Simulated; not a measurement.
# Bi2Na6, PBE: a self-consistent calculation at fixed positions

Program: an electronic-structure code (development build), plane waves with its own PAW datasets. The cell is strained, with displaced atoms. It was generated, and needn't be a real material.

## Input

Lengths are in Å, energies in eV and positions fractional. Keys for the starting density, mixing and convergence are left out.

```yaml
crystal:
  lattice:
    - [5.31206, 0.009129, -0.0459]
    - [-2.648124, 4.630271, -0.040214]
    - [-0.081344, -0.129256, 9.63632]
  atoms:
    - { symbol: Bi, position: [0.287631, 0.655643, 0.21974] }
    - { symbol: Bi, position: [0.706492, 0.312369, 0.710468] }
    - { symbol: Na, position: [0.020443, 0.907554, 0.270725] }
    - { symbol: Na, position: [0.999188, 0.993785, 0.750688] }
    - { symbol: Na, position: [0.27492, 0.565086, 0.570168] }
    - { symbol: Na, position: [0.621487, 0.258309, 0.079097] }
    - { symbol: Na, position: [0.355676, 0.708942, 0.938605] }
    - { symbol: Na, position: [0.694011, 0.348219, 0.406857] }
kpoints:
  mp_grid: { grid: [4, 4, 2], shift: [0.5, 0.5, 0.0] }
magnetization:
  spin_polarized: false
scf:
  occupations: { method: gaussian, width: 0.1467 }
  lower_state_search: "off"
hamiltonian:
  pseudopotentials: { kind: paw }
  xc: pbe
basis:
  ecutwfc: 420
```

## Result

- Free energy: -33712.9533 eV per cell, -4214.1192 eV per atom (its zero depends on the PAW datasets)
- Energy extrapolated to zero smearing: -33712.9532 eV per cell
- Valence electrons: 84
- k-points at the start of the run: 16
- Spin: not polarised

Electrons near each atom are the smooth valence density's integral over a sphere (radii in Å: Bi 1.40, Na 1.40). The spheres may overlap, only waves up to 11 Å⁻¹ are summed, and the values aren't ionic charges.

| Atom | Electrons |
|---|---|
| Bi 1 | 13.03 |
| Bi 2 | 12.96 |
| Na 3 | 8.48 |
| Na 4 | 8.32 |
| Na 5 | 8.28 |
| Na 6 | 8.26 |
| Na 7 | 8.32 |
| Na 8 | 8.30 |

Long-wave Fourier components of the smooth valence density, as its integral over the cell times exp(-iG·r), in electrons:

| h k l | d, Å | Re | Im |
|---|---|---|---|
| 0 0 1 | 9.633 | -1.31 | -2.02 |
| 0 0 2 | 4.816 | -18.6 | -7.82 |
| 0 1 0 | 4.634 | -10.5 | -0.01 |
| 1 0 0 | 4.614 | -4.59 | -2.16 |
| 1 -1 0 | 4.602 | -19.0 | -2.45 |
| 0 1 -1 | 4.220 | -4.48 | 3.97 |
| 1 0 -1 | 4.208 | 3.09 | -6.03 |
| 1 -1 -1 | 4.155 | -1.35 | -0.15 |
| 1 -1 1 | 4.150 | -5.09 | 5.80 |
| 0 1 1 | 4.132 | 17.7 | 8.11 |
| 1 0 1 | 4.117 | -15.7 | -2.81 |
| 0 1 -2 | 3.385 | -6.74 | -8.31 |
| 1 0 -2 | 3.380 | -14.6 | -5.36 |
| 1 -1 -2 | 3.329 | -11.6 | 1.00 |

This state isn't known to be the ground state.
